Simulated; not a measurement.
# Pb4Mg4Ba2, r2SCAN: a self-consistent calculation at fixed positions

Program: an electronic-structure code (development build), plane waves with its own PAW datasets. The cell is a known structure type with other elements put in, at an estimated volume, with no exact symmetry. It was generated, and needn't be a real material.

## Input

Lengths are in Å, energies in eV and positions fractional. Keys for the starting density, mixing and convergence are left out.

```yaml
crystal:
  lattice:
    - [4.90299302, -0.00922744, 0.02482564]
    - [-0.00922744, 4.71051449, -0.04271319]
    - [0.06012847, -0.10345102, 12.02917338]
  atoms:
    - { symbol: Pb, position: [0.988943, 0.521339, 0.868139] }
    - { symbol: Pb, position: [0.493347, 0.987311, 0.130005] }
    - { symbol: Mg, position: [0.990488, 0.009643, 0.00556] }
    - { symbol: Mg, position: [0.506201, 0.494928, 0.000637] }
    - { symbol: Mg, position: [0.994516, 0.498886, 0.622237] }
    - { symbol: Mg, position: [0.512001, 0.006825, 0.371872] }
    - { symbol: Ba, position: [0.984811, 0.492099, 0.252073] }
    - { symbol: Ba, position: [0.493882, 0.992243, 0.744285] }
    - { symbol: Pb, position: [0.012453, 0.992272, 0.49806] }
    - { symbol: Pb, position: [0.489797, 0.499935, 0.500933] }
kpoints:
  mp_grid: { grid: [4, 4, 2], shift: [0.5, 0.5, 0.5] }
magnetization:
  spin_polarized: false
scf:
  occupations: { method: fermi_dirac }
hamiltonian:
  pseudopotentials: { kind: paw }
  xc: r2scan
basis:
  ecutwfc: 500
```

## Result

- Free energy: -67322.4000 eV per cell, -6732.2400 eV per atom (its zero depends on the PAW datasets)
- Energy extrapolated to zero smearing: -67322.3471 eV per cell
- Valence electrons: 116
- k-points at the start of the run: 16
- Spin: not polarised

Electrons near each atom are the smooth valence density's integral over a sphere (radii in Å: Pb 1.40, Mg 1.40, Ba 1.40). The spheres may overlap, only waves up to 11 Å⁻¹ are summed, and the values aren't ionic charges.

| Atom | Electrons |
|---|---|
| Pb 1 | 12.26 |
| Pb 2 | 12.29 |
| Mg 3 | 8.94 |
| Mg 4 | 8.95 |
| Mg 5 | 9.04 |
| Mg 6 | 9.02 |
| Ba 7 | 7.37 |
| Ba 8 | 7.37 |
| Pb 9 | 12.23 |
| Pb 10 | 12.23 |

Long-wave Fourier components of the smooth valence density, as its integral over the cell times exp(-iG·r), in electrons:

| h k l | d, Å | Re | Im |
|---|---|---|---|
| 0 0 1 | 12.027 | -3.26 | -0.61 |
| 0 0 2 | 6.014 | 24.9 | -0.89 |
| 1 0 0 | 4.903 | -0.04 | 0.89 |
| 0 1 0 | 4.710 | 0.03 | 1.60 |
| 1 0 1 | 4.556 | 0.00 | 16.8 |
| 1 0 -1 | 4.524 | -0.39 | -13.1 |
| 0 1 -1 | 4.412 | 1.43 | 16.2 |
| 0 1 1 | 4.360 | -0.99 | -15.2 |
| 0 0 3 | 4.009 | -6.63 | -0.72 |
| 1 0 2 | 3.819 | -1.02 | 2.66 |
| 1 0 -2 | 3.781 | 1.67 | -4.28 |
| 0 1 -2 | 3.740 | -0.16 | 3.09 |
| 0 1 2 | 3.677 | -0.63 | -3.75 |
| 1 -1 0 | 3.403 | -8.18 | -1.68 |

This state isn't known to be the ground state.
